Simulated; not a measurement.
# Ru4La2, PBEsol: a self-consistent calculation at fixed positions

Program: an electronic-structure code (development build), plane waves with its own PAW datasets. The cell matches entry 1539327 of the Crystallography Open Database, at 0.964 times its volume per atom.

## Input

Lengths are in Å, energies in eV and positions fractional. Keys for the starting density, mixing and convergence are left out.

```yaml
crystal:
  lattice:
    - [0.0, 3.83471192, 3.83471192]
    - [3.83471192, 0.0, 3.83471192]
    - [3.83471192, 3.83471192, 0.0]
  atoms:
    - { symbol: Ru, position: [0.625, 0.625, 0.625] }
    - { symbol: Ru, position: [0.125, 0.625, 0.625] }
    - { symbol: Ru, position: [0.625, 0.625, 0.125] }
    - { symbol: Ru, position: [0.625, 0.125, 0.625] }
    - { symbol: La, position: [0.0, 0.0, 0.0] }
    - { symbol: La, position: [0.25, 0.25, 0.25] }
kpoints:
  mp_grid: { grid: [4, 4, 4], shift: [0.0, 0.0, 0.0] }
magnetization:
  spin_polarized: false
scf:
  occupations: { method: fermi_dirac }
  lower_state_search: "off"
hamiltonian:
  pseudopotentials: { kind: paw }
  xc: pbesol
basis:
  ecutwfc: 420
```

## Result

- Free energy: -35588.9301 eV per cell, -5931.4883 eV per atom (its zero depends on the PAW datasets)
- Energy extrapolated to zero smearing: -35588.7728 eV per cell
- Valence electrons: 86
- k-points at the start of the run: 8
- Spin: not polarised

Electrons near each atom are the smooth valence density's integral over a sphere (radii in Å: Ru 1.40, La 1.40). The spheres may overlap, only waves up to 11 Å⁻¹ are summed, and the values aren't ionic charges.

| Atom | Electrons |
|---|---|
| Ru 1 | 15.19 |
| Ru 2 | 15.19 |
| Ru 3 | 15.19 |
| Ru 4 | 15.19 |
| La 5 | 8.41 |
| La 6 | 8.41 |

Long-wave Fourier components of the smooth valence density, as its integral over the cell times exp(-iG·r), in electrons:

| h k l | d, Å | Re | Im |
|---|---|---|---|
| 0 0 1 | 4.428 | -11.0 | 11.0 |
| 0 1 0 | 4.428 | -11.0 | 11.0 |
| 1 0 0 | 4.428 | -11.0 | 11.0 |
| 1 1 1 | 4.428 | -11.0 | -11.0 |
| 0 1 -1 | 2.712 | 6.46 | 0.00 |
| 1 0 -1 | 2.712 | 6.46 | 0.00 |
| 1 1 2 | 2.712 | 6.46 | 0.00 |
| 1 2 1 | 2.712 | 6.46 | 0.00 |
| 1 -1 0 | 2.712 | 6.46 | 0.00 |
| 2 1 1 | 2.712 | 6.46 | 0.00 |
| 0 1 2 | 2.312 | 12.4 | 12.4 |
| 0 2 1 | 2.312 | 12.4 | 12.4 |
| 1 0 2 | 2.312 | 12.4 | 12.4 |
| 1 1 -1 | 2.312 | 12.4 | -12.4 |

This state isn't known to be the ground state.
